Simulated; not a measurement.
# Cu2Bi4S8GaK, r2SCAN: a self-consistent calculation at fixed positions

Program: an electronic-structure code (development build), plane waves with its own PAW datasets. The cell is a crystal's, with a point defect. It was generated, and needn't be a real material.

## Input

Lengths are in Å, energies in eV and positions fractional. Keys for the starting density, mixing and convergence are left out.

```yaml
crystal:
  lattice:
    - [3.964155, -0.011991, -0.121808]
    - [2.002577, -6.632169, -0.089511]
    - [0.431271, -0.059246, -14.088843]
  atoms:
    - { symbol: Cu, position: [0.184569, 0.692779, 0.512657] }
    - { symbol: Cu, position: [0.830969, 0.306155, 0.012042] }
    - { symbol: Bi, position: [0.39205, 0.240607, 0.825799] }
    - { symbol: Bi, position: [0.590925, 0.763349, 0.330941] }
    - { symbol: S, position: [0.256447, 0.491008, 0.373331] }
    - { symbol: S, position: [0.759356, 0.506064, 0.870825] }
    - { symbol: S, position: [0.256505, 0.478165, 0.634256] }
    - { symbol: S, position: [0.802332, 0.492415, 0.140425] }
    - { symbol: Bi, position: [0.632633, 0.702848, 0.715899] }
    - { symbol: Bi, position: [0.353892, 0.336192, 0.210993] }
    - { symbol: S, position: [0.035813, 0.986634, 0.776549] }
    - { symbol: S, position: [0.975982, 0.037403, 0.280633] }
    - { symbol: Ga, position: [0.172622, 0.761791, 0.997459] }
    - { symbol: K, position: [0.900235, 0.230088, 0.500007] }
    - { symbol: S, position: [0.387195, 0.179255, 0.000212] }
    - { symbol: S, position: [0.646855, 0.892518, 0.491345] }
kpoints:
  mp_grid: { grid: [5, 3, 2], shift: [0.0, 0.0, 0.0] }
magnetization:
  spin_polarized: false
scf:
  occupations: { method: fermi_dirac, width: 0.0134 }
  lower_state_search: "off"
hamiltonian:
  pseudopotentials: { kind: paw }
  xc: r2scan
total_charge: -2
basis:
  ecutwfc: 500
```

## Result

- Free energy: -75471.5411 eV per cell, -4716.9713 eV per atom (its zero depends on the PAW datasets)
- Energy extrapolated to zero smearing: -75471.5385 eV per cell
- Valence electrons: 170
- k-points at the start of the run: 16
- Spin: not polarised

Electrons near each atom are the smooth valence density's integral over a sphere (radii in Å: Cu 1.40, Bi 1.40, S 1.32, Ga 1.40, K 1.40). The spheres may overlap, only waves up to 11 Å⁻¹ are summed, and the values aren't ionic charges.

| Atom | Electrons |
|---|---|
| Cu 1 | 18.84 |
| Cu 2 | 19.14 |
| Bi 3 | 12.89 |
| Bi 4 | 12.84 |
| S 5 | 5.54 |
| S 6 | 5.49 |
| S 7 | 5.46 |
| S 8 | 5.64 |
| Bi 9 | 12.81 |
| Bi 10 | 13.00 |
| S 11 | 5.39 |
| S 12 | 5.35 |
| Ga 13 | 11.53 |
| K 14 | 7.92 |
| S 15 | 5.65 |
| S 16 | 5.53 |

Long-wave Fourier components of the smooth valence density, as its integral over the cell times exp(-iG·r), in electrons:

| h k l | d, Å | Re | Im |
|---|---|---|---|
| 0 0 1 | 14.069 | 3.68 | 0.20 |
| 0 0 2 | 7.034 | 16.2 | 9.27 |
| 0 1 0 | 6.626 | -23.1 | 2.10 |
| 0 1 1 | 6.013 | -6.81 | -35.0 |
| 0 1 -1 | 5.975 | 1.73 | -39.6 |
| 0 1 2 | 4.843 | -5.39 | 13.6 |
| 0 1 -2 | 4.803 | -2.57 | -7.69 |
| 0 0 3 | 4.689 | 3.40 | -1.60 |
| 0 1 3 | 3.843 | 6.97 | 8.28 |
| 0 1 -3 | 3.813 | -4.38 | 13.1 |
| 1 1 0 | 3.799 | 12.8 | 0.60 |
| 1 0 0 | 3.787 | -1.07 | -7.29 |
| 1 1 1 | 3.725 | 5.53 | -14.1 |
| 1 0 1 | 3.709 | 1.68 | 10.5 |

This state isn't known to be the ground state.
